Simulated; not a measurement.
# CdF6K, r2SCAN: a self-consistent calculation at fixed positions

Program: an electronic-structure code (development build), plane waves with its own PAW datasets. The cell is a known structure type with other elements put in, then strained and with its atoms displaced. It was generated, and needn't be a real material.

## Input

Lengths are in Å, energies in eV and positions fractional. Keys for the starting density, mixing and convergence are left out.

```yaml
crystal:
  lattice:
    - [5.207109, -0.000558, -0.003472]
    - [-0.651375, 5.10744, -0.007386]
    - [-0.654151, -0.737203, 5.171387]
  atoms:
    - { symbol: Cd, position: [0.997164, 0.011645, 0.073482] }
    - { symbol: F, position: [0.764437, 0.78142, 0.061224] }
    - { symbol: F, position: [0.09238, 0.751783, 0.790992] }
    - { symbol: F, position: [0.78854, 0.126375, 0.713204] }
    - { symbol: F, position: [0.272765, 0.201314, 0.83759] }
    - { symbol: F, position: [0.948444, 0.273951, 0.236302] }
    - { symbol: F, position: [0.177498, 0.826134, 0.28367] }
    - { symbol: K, position: [0.507461, 0.460887, 0.501504] }
kpoints:
  mp_grid: { grid: [4, 4, 4], shift: [0.5, 0.5, 0.5] }
magnetization:
  spin_polarized: false
scf:
  occupations: { method: fermi_dirac }
  lower_state_search: "off"
hamiltonian:
  pseudopotentials: { kind: paw }
  xc: r2scan
basis:
  ecutwfc: 500
```

## Result

- Free energy: -14655.6496 eV per cell, -1831.9562 eV per atom (its zero depends on the PAW datasets)
- Energy extrapolated to zero smearing: -14655.5255 eV per cell
- Valence electrons: 71
- k-points at the start of the run: 32
- Spin: not polarised

Electrons near each atom are the smooth valence density's integral over a sphere (radii in Å: Cd 1.40, F 0.96, K 1.40). The spheres may overlap, only waves up to 11 Å⁻¹ are summed, and the values aren't ionic charges.

| Atom | Electrons |
|---|---|
| Cd 1 | 21.87 |
| F 2 | 7.02 |
| F 3 | 6.59 |
| F 4 | 6.57 |
| F 5 | 6.56 |
| F 6 | 7.03 |
| F 7 | 6.75 |
| K 8 | 7.78 |

Long-wave Fourier components of the smooth valence density, as its integral over the cell times exp(-iG·r), in electrons:

| h k l | d, Å | Re | Im |
|---|---|---|---|
| 0 0 1 | 5.170 | 16.8 | -4.28 |
| 1 0 0 | 5.112 | 25.4 | -0.45 |
| 0 1 0 | 5.055 | 19.8 | -1.52 |
| 1 0 -1 | 3.926 | 19.1 | 11.2 |
| 0 1 -1 | 3.904 | 15.3 | 7.09 |
| 1 -1 0 | 3.886 | 19.5 | -1.83 |
| 1 0 1 | 3.400 | 20.6 | -7.78 |
| 0 1 1 | 3.381 | 22.6 | 0.63 |
| 1 1 0 | 3.360 | 23.3 | 2.93 |
| 1 -1 1 | 3.108 | 18.3 | -2.72 |
| 1 -1 -1 | 3.105 | 11.8 | 4.74 |
| 1 1 -1 | 3.097 | 9.48 | 6.85 |
| 1 1 1 | 2.602 | -12.5 | -7.04 |
| 0 0 2 | 2.585 | -5.43 | -7.12 |

This state isn't known to be the ground state.
